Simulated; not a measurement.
# Sb2Li2Se, r2SCAN: a self-consistent calculation at fixed positions

Program: an electronic-structure code (development build), plane waves with its own PAW datasets. The cell is a known structure type with other elements put in, then strained and with its atoms displaced. It was generated, and needn't be a real material.

## Input

Lengths are in Å, energies in eV and positions fractional. Keys for the starting density, mixing and convergence are left out.

```yaml
crystal:
  lattice:
    - [1.845981, 3.1413, -0.008278]
    - [-1.829682, 3.13189, -0.01178]
    - [0.002911, -2.118657, 8.750954]
  atoms:
    - { symbol: Sb, position: [0.409732, 0.401293, 0.172886] }
    - { symbol: Sb, position: [0.564094, 0.619016, 0.810578] }
    - { symbol: Li, position: [0.7865, 0.826017, 0.351711] }
    - { symbol: Li, position: [0.184551, 0.239387, 0.657665] }
    - { symbol: Se, position: [0.00911, 0.01279, 0.018168] }
kpoints:
  mp_grid: { grid: [6, 6, 2], shift: [0.0, 0.0, 0.5] }
magnetization:
  spin_polarized: false
scf:
  occupations: { method: fermi_dirac, width: 0.0683 }
  lower_state_search: "off"
hamiltonian:
  pseudopotentials: { kind: paw }
  xc: r2scan
basis:
  ecutwfc: 500
```

## Result

- Free energy: -18883.9572 eV per cell, -3776.7914 eV per atom (its zero depends on the PAW datasets)
- Energy extrapolated to zero smearing: -18883.9366 eV per cell
- Valence electrons: 52
- k-points at the start of the run: 36
- Spin: not polarised

Electrons near each atom are the smooth valence density's integral over a sphere (radii in Å: Sb 1.40, Li 1.40, Se 1.40). The spheres may overlap, only waves up to 11 Å⁻¹ are summed, and the values aren't ionic charges.

| Atom | Electrons |
|---|---|
| Sb 1 | 13.48 |
| Sb 2 | 13.28 |
| Li 3 | 2.77 |
| Li 4 | 2.99 |
| Se 5 | 15.42 |

Long-wave Fourier components of the smooth valence density, as its integral over the cell times exp(-iG·r), in electrons:

| h k l | d, Å | Re | Im |
|---|---|---|---|
| 0 0 1 | 8.744 | 23.5 | -0.96 |
| 0 0 2 | 4.372 | -3.73 | -4.35 |
| 1 0 0 | 3.155 | -4.05 | -1.89 |
| 0 1 0 | 3.140 | -2.22 | -0.19 |
| 1 1 -1 | 3.117 | -1.19 | 0.16 |
| 1 0 -1 | 3.090 | 8.50 | 0.23 |
| 0 1 -1 | 3.079 | 12.1 | 0.44 |
| 1 1 0 | 3.046 | 14.9 | -1.00 |
| 0 0 3 | 2.915 | -2.90 | -6.42 |
| 1 0 1 | 2.858 | -0.81 | -3.42 |
| 0 1 1 | 2.844 | -2.65 | -2.36 |
| 1 1 -2 | 2.837 | -2.73 | 2.14 |
| 1 0 -2 | 2.720 | 27.8 | 1.83 |
| 0 1 -2 | 2.715 | 28.5 | -1.53 |

This state isn't known to be the ground state.
